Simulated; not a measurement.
# TmSe2Na, PBE: a self-consistent calculation at fixed positions

Program: an electronic-structure code (development build), plane waves with its own PAW datasets. The cell is a known structure type with other elements put in, then strained and with its atoms displaced. It was generated, and needn't be a real material.

## Input

Lengths are in Å, energies in eV and positions fractional. Keys for the starting density, mixing and convergence are left out.

```yaml
crystal:
  lattice:
    - [4.013103, 0.041106, 0.090924]
    - [-1.970953, 3.579098, 0.054443]
    - [-1.841691, 1.37344, 6.993214]
  atoms:
    - { symbol: Tm, position: [0.994641, 0.995797, 0.998742] }
    - { symbol: Se, position: [0.261129, 0.749891, 0.764988] }
    - { symbol: Se, position: [0.740837, 0.254025, 0.228588] }
    - { symbol: Na, position: [0.498818, 0.516491, 0.509056] }
kpoints:
  mp_grid: { grid: [5, 5, 3], shift: [0.0, 0.5, 0.5] }
magnetization:
  spin_polarized: false
scf:
  occupations: { method: fermi_dirac }
  lower_state_search: "off"
hamiltonian:
  pseudopotentials: { kind: paw }
  xc: pbe
basis:
  ecutwfc: 420
```

## Result

- Free energy: -25341.9136 eV per cell, -6335.4784 eV per atom (its zero depends on the PAW datasets)
- Energy extrapolated to zero smearing: -25341.7056 eV per cell
- Valence electrons: 64
- k-points at the start of the run: 38
- Spin: not polarised

Electrons near each atom are the smooth valence density's integral over a sphere (radii in Å: Tm 1.40, Se 1.40, Na 1.40). The spheres may overlap, only waves up to 11 Å⁻¹ are summed, and the values aren't ionic charges.

| Atom | Electrons |
|---|---|
| Tm 1 | 20.80 |
| Se 2 | 15.06 |
| Se 3 | 15.06 |
| Na 4 | 8.26 |

Long-wave Fourier components of the smooth valence density, as its integral over the cell times exp(-iG·r), in electrons:

| h k l | d, Å | Re | Im |
|---|---|---|---|
| 0 0 1 | 6.992 | 16.1 | 0.71 |
| 1 0 0 | 3.518 | 8.46 | 0.53 |
| 0 1 0 | 3.511 | 9.70 | 1.19 |
| 0 0 2 | 3.496 | 0.69 | -1.48 |
| 0 1 1 | 3.459 | 0.11 | -0.73 |
| 1 -1 -1 | 3.422 | 9.04 | -1.17 |
| 1 -1 0 | 3.310 | 0.26 | 0.75 |
| 1 0 -1 | 3.281 | 0.28 | 1.48 |
| 1 0 1 | 3.021 | 44.1 | 0.63 |
| 0 1 -1 | 2.892 | 43.0 | -0.71 |
| 1 -1 -2 | 2.882 | 42.7 | 0.60 |
| 0 1 2 | 2.807 | 4.29 | 1.91 |
| 1 -1 1 | 2.691 | 4.52 | -0.23 |
| 1 0 -2 | 2.618 | 4.95 | -0.34 |

This state isn't known to be the ground state.
